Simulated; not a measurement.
# SrMnO3Pt2Re2Sb2, a composed functional: a self-consistent calculation at fixed positions

Program: an electronic-structure code (development build), plane waves with its own PAW datasets. The cell is a stack of two films. It was generated, and needn't be a real material.

## Input

Lengths are in Å, energies in eV and positions fractional. Keys for the starting density, mixing and convergence are left out.

```yaml
crystal:
  lattice:
    - [5.828831, -0.013091, -0.009045]
    - [0.009257, -4.086232, 0.003804]
    - [-0.012794, -0.00761, 8.205862]
  atoms:
    - { symbol: Sr, position: [0.054666, 0.237237, 0.20917] }
    - { symbol: Mn, position: [0.551262, 0.71117, 0.199506] }
    - { symbol: O, position: [0.549057, 0.21442, 0.218522] }
    - { symbol: O, position: [0.797687, 0.742772, 0.080917] }
    - { symbol: O, position: [0.304036, 0.741217, 0.076833] }
    - { symbol: Pt, position: [0.048327, 0.882913, 0.491186] }
    - { symbol: Pt, position: [0.535362, 0.390851, 0.812043] }
    - { symbol: Re, position: [0.77917, 0.347016, 0.512098] }
    - { symbol: Re, position: [0.269642, 0.888387, 0.814158] }
    - { symbol: Sb, position: [0.279008, 0.381559, 0.485983] }
    - { symbol: Sb, position: [0.775787, 0.862276, 0.809007] }
kpoints:
  mp_grid: { grid: [3, 5, 3], shift: [0.0, 0.5, 0.0] }
magnetization:
  spin_polarized: false
scf:
  occupations: { method: fermi_dirac }
  lower_state_search: "off"
hamiltonian:
  pseudopotentials: { kind: paw }
  xc: { exchange: { b88: 0.83, pbe: 0.17 }, correlation: lyp }
basis:
  ecutwfc: 420
```

## Result

- Free energy: -69012.1495 eV per cell, -6273.8318 eV per atom (its zero depends on the PAW datasets)
- Energy extrapolated to zero smearing: -69011.9097 eV per cell
- Valence electrons: 139
- k-points at the start of the run: 23
- Spin: not polarised

Electrons near each atom are the smooth valence density's integral over a sphere (radii in Å: Sr 1.40, Mn 1.40, O 0.95, Pt 1.40, Re 1.40, Sb 1.40). The spheres may overlap, only waves up to 11 Å⁻¹ are summed, and the values aren't ionic charges.

| Atom | Electrons |
|---|---|
| Sr 1 | 8.23 |
| Mn 2 | 15.50 |
| O 3 | 5.53 |
| O 4 | 5.67 |
| O 5 | 5.64 |
| Pt 6 | 17.47 |
| Pt 7 | 17.33 |
| Re 8 | 13.51 |
| Re 9 | 13.44 |
| Sb 10 | 13.49 |
| Sb 11 | 13.37 |

Long-wave Fourier components of the smooth valence density, as its integral over the cell times exp(-iG·r), in electrons:

| h k l | d, Å | Re | Im |
|---|---|---|---|
| 0 0 1 | 8.206 | -9.38 | 6.69 |
| 1 0 0 | 5.829 | -10.7 | 2.10 |
| 1 0 -1 | 4.759 | -20.4 | 9.48 |
| 1 0 1 | 4.745 | -24.5 | 3.44 |
| 0 0 2 | 4.103 | -4.50 | 5.62 |
| 0 1 0 | 4.086 | -1.15 | 10.1 |
| 0 1 1 | 3.660 | 4.17 | 23.4 |
| 0 1 -1 | 3.655 | 4.54 | 13.4 |
| 1 0 -2 | 3.360 | 23.6 | -7.80 |
| 1 1 0 | 3.353 | 19.7 | 0.29 |
| 1 0 2 | 3.350 | 30.8 | -10.9 |
| 1 -1 0 | 3.339 | 20.0 | -8.83 |
| 1 1 -1 | 3.104 | 4.92 | -18.5 |
| 1 1 1 | 3.104 | -21.5 | 1.91 |

This state isn't known to be the ground state.
